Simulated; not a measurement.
# Bi4Se4, r2SCAN: a self-consistent calculation at fixed positions

Program: an electronic-structure code (development build), plane waves with its own PAW datasets. The cell is a known structure type with other elements put in, then strained and with its atoms displaced. It was generated, and needn't be a real material.

## Input

Lengths are in Å, energies in eV and positions fractional. Keys for the starting density, mixing and convergence are left out.

```yaml
crystal:
  lattice:
    - [-4.116705, 4.024595, 3.503323]
    - [4.093391, -3.973496, 3.418121]
    - [3.915024, 3.771815, -3.444815]
  atoms:
    - { symbol: Bi, position: [0.744156, 0.231832, 0.497491] }
    - { symbol: Bi, position: [0.243786, 0.749131, 0.48232] }
    - { symbol: Bi, position: [0.265251, 0.279613, 0.010084] }
    - { symbol: Bi, position: [0.786172, 0.789432, 0.004616] }
    - { symbol: Se, position: [0.664788, 0.179771, 0.853139] }
    - { symbol: Se, position: [0.155641, 0.298457, 0.484868] }
    - { symbol: Se, position: [0.340831, 0.839736, 0.152101] }
    - { symbol: Se, position: [0.826581, 0.69395, 0.48709] }
kpoints:
  mp_grid: { grid: [4, 4, 4], shift: [0.5, 0.0, 0.0] }
magnetization:
  spin_polarized: false
scf:
  occupations: { method: fermi_dirac }
  lower_state_search: "off"
hamiltonian:
  pseudopotentials: { kind: paw }
  xc: r2scan
basis:
  ecutwfc: 500
```

## Result

- Free energy: -71554.4565 eV per cell, -8944.3071 eV per atom (its zero depends on the PAW datasets)
- Energy extrapolated to zero smearing: -71554.3968 eV per cell
- Valence electrons: 124
- k-points at the start of the run: 32
- Spin: not polarised

Electrons near each atom are the smooth valence density's integral over a sphere (radii in Å: Bi 1.40, Se 1.40). The spheres may overlap, only waves up to 11 Å⁻¹ are summed, and the values aren't ionic charges.

| Atom | Electrons |
|---|---|
| Bi 1 | 12.98 |
| Bi 2 | 12.92 |
| Bi 3 | 12.64 |
| Bi 4 | 12.65 |
| Se 5 | 15.09 |
| Se 6 | 15.03 |
| Se 7 | 15.21 |
| Se 8 | 14.98 |

Long-wave Fourier components of the smooth valence density, as the integral over the cell of the density times exp(-iG·r), in electrons:

| h k l | d, Å | Re | Im |
|---|---|---|---|
| 1 -1 0 | 5.728 | -9.76 | 1.22 |
| 0 0 1 | 5.444 | -11.2 | -5.33 |
| 1 0 -1 | 5.250 | -0.56 | 0.18 |
| 0 1 0 | 5.218 | 6.35 | -1.13 |
| 1 0 0 | 5.211 | 1.16 | 0.82 |
| 0 1 -1 | 5.136 | -3.83 | -0.26 |
| 1 -1 -1 | 4.000 | 7.59 | 0.32 |
| 1 -1 1 | 3.894 | 9.68 | -1.30 |
| 1 1 -1 | 3.460 | 12.0 | 3.54 |
| 2 -1 -1 | 3.234 | -28.0 | -0.44 |
| 1 -2 0 | 3.201 | -32.9 | -1.10 |
| 2 -1 0 | 3.196 | 36.0 | 2.08 |
| 1 -2 1 | 3.155 | 34.2 | 2.95 |
| 0 1 1 | 3.115 | 29.3 | -0.98 |

This state isn't known to be the ground state.
